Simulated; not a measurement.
# Cs2Cl6Mn, a composed functional: a self-consistent calculation at fixed positions

Program: an electronic-structure code (development build), plane waves with its own PAW datasets. The cell is a known structure type with other elements put in, at an estimated volume. It was generated, and needn't be a real material.

## Input

Lengths are in Å, energies in eV and positions fractional. Keys for the starting density, mixing and convergence are left out.

```yaml
crystal:
  lattice:
    - [0.0, 5.01922119, 5.01922119]
    - [5.01922119, 0.0, 5.01922119]
    - [5.01922119, 5.01922119, 0.0]
  atoms:
    - { symbol: Cs, position: [0.25, 0.25, 0.25] }
    - { symbol: Cs, position: [0.75, 0.75, 0.75] }
    - { symbol: Cl, position: [0.768, 0.232, 0.232] }
    - { symbol: Cl, position: [0.232, 0.768, 0.232] }
    - { symbol: Cl, position: [0.232, 0.768, 0.768] }
    - { symbol: Cl, position: [0.768, 0.232, 0.768] }
    - { symbol: Cl, position: [0.232, 0.232, 0.768] }
    - { symbol: Cl, position: [0.768, 0.768, 0.232] }
    - { symbol: Mn, position: [0.0, 0.0, 0.0] }
kpoints:
  mp_grid: { grid: [3, 3, 3], shift: [0.0, 0.0, 0.0] }
magnetization:
  spin_polarized: false
scf:
  occupations: { method: tetrahedron }
  lower_state_search: "off"
hamiltonian:
  pseudopotentials: { kind: paw }
  xc: { exchange: { pbe: 0.43, rpbe: 0.57 }, correlation: lda }
basis:
  ecutwfc: 420
```

## Result

- Free energy: -22017.4993 eV per cell, -2446.3888 eV per atom (its zero depends on the PAW datasets)
- Valence electrons: 75
- k-points at the start of the run: 4
- Spin: not polarised

Electrons near each atom are the smooth valence density's integral over a sphere (radii in Å: Cs 1.40, Cl 1.28, Mn 1.40). The spheres may overlap, only waves up to 11 Å⁻¹ are summed, and the values aren't ionic charges.

| Atom | Electrons |
|---|---|
| Cs 1 | 6.72 |
| Cs 2 | 6.72 |
| Cl 3 | 6.23 |
| Cl 4 | 6.23 |
| Cl 5 | 6.23 |
| Cl 6 | 6.23 |
| Cl 7 | 6.23 |
| Cl 8 | 6.23 |
| Mn 9 | 14.54 |

Long-wave Fourier components of the smooth valence density, as its integral over the cell times exp(-iG·r), in electrons:

| h k l | d, Å | Re | Im |
|---|---|---|---|
| 0 0 1 | 5.796 | 17.2 | 0.00 |
| 0 1 0 | 5.796 | 17.2 | 0.00 |
| 1 0 0 | 5.796 | 17.2 | 0.00 |
| 1 1 1 | 5.796 | 17.2 | 0.00 |
| 0 1 1 | 5.019 | 12.4 | 0.00 |
| 1 0 1 | 5.019 | 12.4 | 0.00 |
| 1 1 0 | 5.019 | 12.4 | 0.00 |
| 0 1 -1 | 3.549 | 11.0 | 0.00 |
| 1 0 -1 | 3.549 | 11.0 | 0.00 |
| 1 1 2 | 3.549 | 11.0 | 0.00 |
| 1 2 1 | 3.549 | 11.0 | 0.00 |
| 1 -1 0 | 3.549 | 11.0 | 0.00 |
| 2 1 1 | 3.549 | 11.0 | 0.00 |
| 0 1 2 | 3.027 | 9.53 | 0.00 |

This state isn't known to be the ground state.
